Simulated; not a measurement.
# FeSb, r2SCAN +U: a self-consistent calculation at fixed positions

Program: an electronic-structure code (development build), plane waves with its own PAW datasets. The cell is a known structure type with other elements put in, at an estimated volume. It was generated, and needn't be a real material.

## Input

Lengths are in Å, energies in eV and positions fractional. Keys for the starting density, mixing and convergence are left out.

```yaml
crystal:
  lattice:
    - [0.0, 2.78203677, 2.78203677]
    - [2.78203677, 0.0, 2.78203677]
    - [2.78203677, 2.78203677, 0.0]
  atoms:
    - { symbol: Fe, position: [0.0, 0.0, 0.0], spin: 5.0 }
    - { symbol: Sb, position: [0.5, 0.5, 0.5] }
kpoints:
  mp_grid: { grid: [6, 6, 6], shift: [0.0, 0.0, 0.0] }
magnetization:
  spin_polarized: true
scf:
  occupations: { method: fermi_dirac, width: 0.0669 }
hamiltonian:
  pseudopotentials: { kind: paw }
  xc: r2scan
  hubbard:
    projectors: all-electron-ortho-atomic
    sites: [{ species: Fe, l: d, u_eff: 3.36 }]
basis:
  ecutwfc: 500
```

## Result

- Free energy: -10982.9886 eV per cell, -5491.4943 eV per atom (its zero depends on the PAW datasets)
- Energy extrapolated to zero smearing: -10982.9830 eV per cell
- Valence electrons: 31
- k-points at the start of the run: 112 (the crystal's symmetry wasn't imposed)
- Spin: collinear
- Total spin moment of the cell: about 3.1 μB

Electrons near each atom are the smooth valence density's integral over a sphere (radii in Å: Fe 1.40, Sb 1.40). The spheres may overlap, only waves up to 11 Å⁻¹ are summed, and the values aren't ionic charges. The spin moments are the program's own, from other spheres that don't overlap.

| Atom | Electrons | Spin moment, μB |
|---|---|---|
| Fe 1 | 15.16 | 3.38 |
| Sb 2 | 13.20 | -0.19 |

Eigenvalues of the Hubbard occupation matrices (spin up; spin down):

- Fe 1 3d: 0.96 0.97 0.99 1.00 1.00; 0.04 0.04 0.14 0.35 0.98

Long-wave Fourier components of the smooth valence density, as its integral over the cell times exp(-iG·r), in electrons:

| h k l | d, Å | Re | Im |
|---|---|---|---|
| 0 0 1 | 3.212 | 2.37 | 0.00 |
| 0 1 0 | 3.212 | 2.37 | 0.00 |
| 1 0 0 | 3.212 | 2.37 | 0.00 |
| 1 1 1 | 3.212 | 2.37 | 0.00 |
| 0 1 1 | 2.782 | 19.1 | 0.00 |
| 1 0 1 | 2.782 | 19.1 | 0.00 |
| 1 1 0 | 2.782 | 19.2 | 0.00 |
| 1 2 1 | 1.967 | 14.0 | 0.00 |
| 2 1 1 | 1.967 | 14.0 | 0.00 |
| 0 1 -1 | 1.967 | 14.0 | 0.00 |
| 1 0 -1 | 1.967 | 14.0 | 0.00 |
| 1 1 2 | 1.967 | 14.0 | 0.00 |
| 1 -1 0 | 1.967 | 14.0 | 0.00 |
| 0 1 2 | 1.678 | 2.29 | 0.00 |

This state isn't known to be the ground state.
